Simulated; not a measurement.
# Se4Ir2Tl2, r2SCAN: a self-consistent calculation at fixed positions

Program: an electronic-structure code (development build), plane waves with its own PAW datasets. The cell is a known structure type with other elements put in, at an estimated volume. It was generated, and needn't be a real material.

## Input

Lengths are in Å, energies in eV and positions fractional. Keys for the starting density, mixing and convergence are left out.

```yaml
crystal:
  lattice:
    - [-3.91377092, 3.91377092, 3.33109703]
    - [3.91377092, -3.91377092, 3.33109703]
    - [3.91377092, 3.91377092, -3.33109703]
  atoms:
    - { symbol: Se, position: [0.6731, 0.1731, 0.8462] }
    - { symbol: Se, position: [0.1731, 0.3269, 0.5] }
    - { symbol: Se, position: [0.3269, 0.8269, 0.1538] }
    - { symbol: Se, position: [0.8269, 0.6731, 0.5] }
    - { symbol: Ir, position: [0.25, 0.25, 0.0] }
    - { symbol: Ir, position: [0.75, 0.75, 0.0] }
    - { symbol: Tl, position: [0.75, 0.25, 0.5] }
    - { symbol: Tl, position: [0.25, 0.75, 0.5] }
kpoints:
  mp_grid: { grid: [4, 4, 3], shift: [0.0, 0.0, 0.5] }
magnetization:
  spin_polarized: false
scf:
  occupations: { method: fermi_dirac }
  lower_state_search: "off"
hamiltonian:
  pseudopotentials: { kind: paw }
  xc: r2scan
basis:
  ecutwfc: 500
```

## Result

- Free energy: -68717.5523 eV per cell, -8589.6940 eV per atom (its zero depends on the PAW datasets)
- Energy extrapolated to zero smearing: -68717.3856 eV per cell
- Valence electrons: 124
- k-points at the start of the run: 17
- Spin: not polarised

Electrons near each atom are the smooth valence density's integral over a sphere (radii in Å: Se 1.40, Ir 1.40, Tl 1.40). The spheres may overlap, only waves up to 11 Å⁻¹ are summed, and the values aren't ionic charges.

| Atom | Electrons |
|---|---|
| Se 1 | 14.99 |
| Se 2 | 14.99 |
| Se 3 | 14.99 |
| Se 4 | 14.99 |
| Ir 5 | 15.32 |
| Ir 6 | 15.32 |
| Tl 7 | 11.54 |
| Tl 8 | 11.54 |

Long-wave Fourier components of the smooth valence density, as its integral over the cell times exp(-iG·r), in electrons:

| h k l | d, Å | Re | Im |
|---|---|---|---|
| 0 0 1 | 5.535 | -4.29 | 0.00 |
| 1 -1 0 | 5.535 | -4.29 | 0.00 |
| 1 -1 1 | 3.914 | 13.4 | 0.00 |
| 1 -1 -1 | 3.914 | 13.4 | 0.00 |
| 1 1 -1 | 3.331 | 9.23 | 0.00 |
| 0 1 1 | 3.099 | 32.3 | 0.00 |
| 0 1 -2 | 3.099 | -32.3 | 0.00 |
| 1 0 1 | 3.099 | -32.3 | 0.00 |
| 1 0 -2 | 3.099 | 32.3 | 0.00 |
| 1 -2 0 | 3.099 | -32.3 | 0.00 |
| 1 -2 1 | 3.099 | 32.3 | 0.00 |
| 2 -1 0 | 3.099 | 32.3 | 0.00 |
| 2 -1 -1 | 3.099 | -32.3 | 0.00 |
| 0 2 -1 | 2.854 | -14.9 | 0.00 |

This state isn't known to be the ground state.
